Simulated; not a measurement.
# Bi4Fe4O12, PBE +U: a self-consistent calculation at fixed positions

Program: an electronic-structure code (development build), plane waves with its own PAW datasets. The cell matches entry 2102915 of the Crystallography Open Database, at 1.016 times its volume per atom.

## Input

Lengths are in Å, energies in eV and positions fractional. Keys for the starting density, mixing and convergence are left out.

```yaml
crystal:
  lattice:
    - [0.0, 3.25047056, 9.34517573]
    - [-2.81498225, -1.62523528, 9.34517573]
    - [2.81498225, -1.62523528, 9.34517573]
  atoms:
    - { symbol: Bi, position: [0.0, 0.0, 0.0] }
    - { symbol: Bi, position: [0.5, 0.5, 0.5] }
    - { symbol: Bi, position: [0.25, 0.25, 0.25] }
    - { symbol: Bi, position: [0.75, 0.75, 0.75] }
    - { symbol: Fe, position: [0.110765, 0.110765, 0.110765] }
    - { symbol: Fe, position: [0.610765, 0.610765, 0.610765] }
    - { symbol: Fe, position: [0.360765, 0.360765, 0.360765] }
    - { symbol: Fe, position: [0.860765, 0.860765, 0.860765] }
    - { symbol: O, position: [0.493795, 0.028395, 0.907595] }
    - { symbol: O, position: [0.993795, 0.528395, 0.407595] }
    - { symbol: O, position: [0.407595, 0.993795, 0.528395] }
    - { symbol: O, position: [0.907595, 0.493795, 0.028395] }
    - { symbol: O, position: [0.028395, 0.907595, 0.493795] }
    - { symbol: O, position: [0.528395, 0.407595, 0.993795] }
    - { symbol: O, position: [0.278395, 0.743795, 0.157595] }
    - { symbol: O, position: [0.778395, 0.243795, 0.657595] }
    - { symbol: O, position: [0.243795, 0.657595, 0.778395] }
    - { symbol: O, position: [0.743795, 0.157595, 0.278395] }
    - { symbol: O, position: [0.157595, 0.278395, 0.743795] }
    - { symbol: O, position: [0.657595, 0.778395, 0.243795] }
kpoints:
  mp_grid: { grid: [4, 4, 4], shift: [0.0, 0.0, 0.0] }
magnetization:
  spin_polarized: true
scf:
  occupations: { method: gaussian, width: 0.0326 }
hamiltonian:
  pseudopotentials: { kind: paw }
  xc: pbe
  hubbard:
    projectors: all-electron-ortho-atomic
    sites: [{ species: Fe, l: d, u_eff: 6.15 }]
total_charge: 1
basis:
  ecutwfc: 420
```

## Result

- Free energy: -74312.6799 eV per cell, -3715.6340 eV per atom (its zero depends on the PAW datasets)
- Energy extrapolated to zero smearing: -74312.6754 eV per cell
- Valence electrons: 195
- k-points at the start of the run: 36 (the crystal's symmetry wasn't imposed)
- Spin: collinear
- Total spin moment of the cell: about 0.1 μB

Electrons near each atom are the smooth valence density's integral over a sphere (radii in Å: Bi 1.40, Fe 1.40, O 0.95). The spheres may overlap, only waves up to 11 Å⁻¹ are summed, and the values aren't ionic charges. The spin moments are the program's own, from other spheres that don't overlap.

| Atom | Electrons | Spin moment, μB |
|---|---|---|
| Bi 1 | 12.57 | 0.00 |
| Bi 2 | 12.57 | 0.00 |
| Bi 3 | 12.57 | 0.01 |
| Bi 4 | 12.57 | 0.01 |
| Fe 5 | 15.63 | 3.90 |
| Fe 6 | 15.63 | 3.90 |
| Fe 7 | 15.63 | -3.90 |
| Fe 8 | 15.63 | -3.90 |
| O 9 | 5.65 | 0.03 |
| O 10 | 5.65 | 0.03 |
| O 11 | 5.65 | 0.03 |
| O 12 | 5.65 | 0.03 |
| O 13 | 5.65 | 0.03 |
| O 14 | 5.65 | 0.03 |
| O 15 | 5.65 | -0.02 |
| O 16 | 5.65 | -0.02 |
| O 17 | 5.65 | -0.02 |
| O 18 | 5.65 | -0.02 |
| O 19 | 5.65 | -0.02 |
| O 20 | 5.65 | -0.02 |

Long-wave Fourier components of the smooth valence density, as its integral over the cell times exp(-iG·r), in electrons:

| h k l | d, Å | Re | Im |
|---|---|---|---|
| 2 1 1 | 4.003 | -20.0 | -31.1 |
| 1 1 2 | 4.003 | -20.0 | -31.1 |
| 1 2 1 | 4.003 | -20.0 | -31.1 |
| 2 3 3 | 2.846 | 53.1 | 16.1 |
| 3 2 3 | 2.846 | 53.1 | 16.1 |
| 3 3 2 | 2.846 | 53.1 | 16.1 |
| 1 0 -1 | 2.815 | 53.0 | 0.00 |
| 1 -1 0 | 2.815 | 53.0 | 0.00 |
| 0 1 -1 | 2.815 | 53.0 | 0.00 |
| 1 2 3 | 2.411 | 16.6 | -13.6 |
| 3 1 2 | 2.411 | 16.6 | -13.6 |
| 3 2 1 | 2.411 | -16.6 | 13.6 |
| 1 3 2 | 2.411 | -16.6 | 13.6 |
| 2 1 3 | 2.411 | -16.6 | 13.6 |

This state isn't known to be the ground state.
